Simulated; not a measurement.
# Au2Sb2Nd, r2SCAN +U: a self-consistent calculation at fixed positions

Program: an electronic-structure code (development build), plane waves with its own PAW datasets. The cell is a known structure type with other elements put in, then strained and with its atoms displaced. It was generated, and needn't be a real material.

## Input

Lengths are in Å, energies in eV and positions fractional. Keys for the starting density, mixing and convergence are left out.

```yaml
crystal:
  lattice:
    - [0.059195, 4.635528, -0.000929]
    - [4.711796, 0.059195, 0.057805]
    - [2.316819, 2.348465, -5.605779]
  atoms:
    - { symbol: Au, position: [0.765934, 0.26006, 0.489814], spin: 0.0 }
    - { symbol: Au, position: [0.273288, 0.742409, 0.495323], spin: 0.0 }
    - { symbol: Sb, position: [0.37833, 0.381069, 0.238571], spin: 0.0 }
    - { symbol: Sb, position: [0.631507, 0.614837, 0.773591], spin: 0.0 }
    - { symbol: Nd, position: [0.009115, 0.003553, 0.982353], spin: 3.0 }
kpoints:
  mp_grid: { grid: [4, 4, 3], shift: [0.0, 0.5, 0.5] }
magnetization:
  spin_polarized: true
scf:
  occupations: { method: fermi_dirac }
hamiltonian:
  pseudopotentials: { kind: paw }
  xc: r2scan
  hubbard:
    projectors: all-electron-ortho-atomic
    sites: [{ species: Nd, l: f, u_eff: 3.06 }]
basis:
  ecutwfc: 500
```

## Result

- Free energy: -46672.4343 eV per cell, -9334.4869 eV per atom (its zero depends on the PAW datasets)
- Energy extrapolated to zero smearing: -46672.4067 eV per cell
- Valence electrons: 82
- k-points at the start of the run: 24
- Spin: collinear
- Total spin moment of the cell: about 4.0 μB

Electrons near each atom are the smooth valence density's integral over a sphere (radii in Å: Au 1.40, Sb 1.40, Nd 1.40). The spheres may overlap, only waves up to 11 Å⁻¹ are summed, and the values aren't ionic charges. The spin moments are the program's own, from other spheres that don't overlap.

| Atom | Electrons | Spin moment, μB |
|---|---|---|
| Au 1 | 17.93 | -0.01 |
| Au 2 | 17.93 | -0.01 |
| Sb 3 | 13.31 | -0.01 |
| Sb 4 | 13.27 | -0.01 |
| Nd 5 | 11.60 | 3.85 |

Eigenvalues of the Hubbard occupation matrices (spin up; spin down):

- Nd 5 4f: 0.00 0.00 0.00 0.92 0.96 0.98 0.98; 0.00 0.00 0.00 0.00 0.00 0.00 0.00

Long-wave Fourier components of the smooth valence density, as its integral over the cell times exp(-iG·r), in electrons:

| h k l | d, Å | Re | Im |
|---|---|---|---|
| 0 0 1 | 5.633 | -19.2 | -0.42 |
| 0 1 0 | 4.383 | -9.08 | -0.40 |
| 0 1 1 | 4.308 | -6.42 | 1.29 |
| 1 0 1 | 4.287 | -7.17 | 1.64 |
| 1 0 0 | 4.285 | -7.13 | 0.05 |
| 1 1 1 | 3.346 | 1.17 | 1.33 |
| 1 -1 0 | 3.262 | 1.21 | 1.83 |
| 0 1 -1 | 2.972 | 18.5 | -0.44 |
| 1 0 2 | 2.919 | 14.1 | 0.12 |
| 1 0 -1 | 2.916 | 17.5 | -1.03 |
| 0 1 2 | 2.902 | 15.8 | 0.61 |
| 1 1 0 | 2.898 | 29.7 | -3.51 |
| 1 1 2 | 2.856 | 31.8 | -0.23 |
| 1 -1 1 | 2.845 | 31.4 | -1.30 |

This state isn't known to be the ground state. An open f shell has many self-consistent states, and a run often ends in a higher one.
